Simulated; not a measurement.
# OH2, a composed functional: a self-consistent calculation at fixed positions

Program: an electronic-structure code (development build), plane waves with its own PAW datasets. The system is an isolated atom, molecule or cluster in a periodic box.

## Input

Lengths are in Å, energies in eV and positions fractional. Keys for the starting density, mixing and convergence are left out.

```yaml
crystal:
  lattice:
    - [12.516539, 0.0, 0.0]
    - [0.0, 12.1069, 0.0]
    - [0.0, 0.0, 12.478922]
  atoms:
    - { symbol: O, position: [0.529071122, 0.485811056, 0.465242106] }
    - { symbol: H, position: [0.541713711, 0.473792455, 0.540332254] }
    - { symbol: H, position: [0.458286289, 0.526207545, 0.459667746] }
kpoints:
  mp_grid: { grid: [1, 1, 1], shift: [0.0, 0.0, 0.0] }
magnetization:
  spin_polarized: false
scf:
  occupations: { method: fermi_dirac }
  lower_state_search: "off"
hamiltonian:
  pseudopotentials: { kind: paw }
  xc: { exchange: r2scan, correlation: pbe }
basis:
  ecutwfc: 500
```

## Result

- Free energy: -600.4816 eV per cell, -200.1605 eV per atom (its zero depends on the PAW datasets)
- Energy extrapolated to zero smearing: -600.4816 eV per cell
- Valence electrons: 8
- k-points at the start of the run: 1
- Spin: not polarised

Electrons near each atom are the smooth valence density's integral over a sphere (radii in Å: O 0.95, H 0.66). The spheres may overlap, only waves up to 11 Å⁻¹ are summed, and the values aren't ionic charges.

| Atom | Electrons |
|---|---|
| O 1 | 5.96 |
| H 2 | 1.07 |
| H 3 | 0.94 |

Long-wave Fourier components of the smooth valence density, as its integral over the cell times exp(-iG·r), in electrons:

| h k l | d, Å | Re | Im |
|---|---|---|---|
| 1 0 0 | 12.517 | -7.67 | 1.18 |
| 0 0 1 | 12.479 | -7.63 | -1.41 |
| 0 1 0 | 12.107 | -7.76 | -0.57 |
| 1 0 1 | 8.837 | 7.50 | 0.23 |
| 1 0 -1 | 8.837 | 7.14 | -2.48 |
| 1 1 0 | 8.702 | 7.57 | -0.59 |
| 1 -1 0 | 8.702 | 7.31 | -1.70 |
| 0 1 1 | 8.689 | 7.32 | 1.91 |
| 0 1 -1 | 8.689 | 7.48 | -0.82 |
| 1 1 1 | 7.138 | -7.33 | -0.77 |
| 1 1 -1 | 7.138 | -7.13 | 1.90 |
| 1 -1 1 | 7.138 | -7.23 | 0.33 |
| 1 -1 -1 | 7.138 | -6.72 | 2.92 |
| 2 0 0 | 6.258 | 6.77 | -2.17 |

This state isn't known to be the ground state.
